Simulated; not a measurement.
# In2Dy6, PBE: a self-consistent calculation at fixed positions

Program: an electronic-structure code (development build), plane waves with its own PAW datasets. The cell is a crystal's, with a point defect. It was generated, and needn't be a real material.

## Input

Lengths are in Å, energies in eV and positions fractional. Keys for the starting density, mixing and convergence are left out.

```yaml
crystal:
  lattice:
    - [3.856299, 6.991061, -0.155929]
    - [-3.76506, 6.938384, -0.02821]
    - [-0.065146, -0.054228, 4.091238]
  atoms:
    - { symbol: In, position: [0.339447, 0.319434, 0.012992] }
    - { symbol: In, position: [0.660184, 0.676652, 0.023118] }
    - { symbol: Dy, position: [0.597771, 0.398816, 0.509164] }
    - { symbol: Dy, position: [0.402426, 0.992862, 0.497209] }
    - { symbol: Dy, position: [0.009094, 0.599668, 0.519701] }
    - { symbol: Dy, position: [0.230386, 0.756334, 0.99968] }
    - { symbol: Dy, position: [0.74598, 0.013202, 0.988537] }
    - { symbol: Dy, position: [0.000848, 0.245648, 0.004741] }
kpoints:
  mp_grid: { grid: [3, 3, 5], shift: [0.5, 0.0, 0.5] }
magnetization:
  spin_polarized: false
scf:
  occupations: { method: fermi_dirac }
  lower_state_search: "off"
hamiltonian:
  pseudopotentials: { kind: paw }
  xc: pbe
basis:
  ecutwfc: 420
```

## Result

- Free energy: -74807.4176 eV per cell, -9350.9272 eV per atom (its zero depends on the PAW datasets)
- Energy extrapolated to zero smearing: -74805.2809 eV per cell
- Valence electrons: 146
- k-points at the start of the run: 23
- Spin: not polarised

Electrons near each atom are the smooth valence density's integral over a sphere (radii in Å: In 1.40, Dy 1.40). The spheres may overlap, only waves up to 11 Å⁻¹ are summed, and the values aren't ionic charges.

| Atom | Electrons |
|---|---|
| In 1 | 11.78 |
| In 2 | 11.72 |
| Dy 3 | 17.95 |
| Dy 4 | 17.98 |
| Dy 5 | 17.95 |
| Dy 6 | 18.00 |
| Dy 7 | 18.05 |
| Dy 8 | 18.01 |

Long-wave Fourier components of the smooth valence density, as its integral over the cell times exp(-iG·r), in electrons:

| h k l | d, Å | Re | Im |
|---|---|---|---|
| 1 1 0 | 6.962 | -3.16 | 2.07 |
| 1 0 0 | 6.720 | -4.08 | -0.98 |
| 0 1 0 | 6.647 | -1.98 | -0.95 |
| 0 0 1 | 4.088 | 19.1 | 0.98 |
| 2 1 0 | 3.987 | -11.9 | 3.93 |
| 1 2 0 | 3.941 | -14.2 | -3.76 |
| 1 -1 0 | 3.809 | -17.5 | -3.08 |
| 1 1 -1 | 3.567 | 17.1 | -0.24 |
| 1 0 -1 | 3.558 | 16.3 | -1.18 |
| 0 1 1 | 3.507 | 15.5 | -2.24 |
| 1 1 1 | 3.486 | 10.6 | 1.31 |
| 2 2 0 | 3.481 | -1.15 | 3.55 |
| 0 1 -1 | 3.458 | 16.2 | -1.31 |
| 1 0 1 | 3.431 | 14.0 | 2.56 |

This state isn't known to be the ground state.
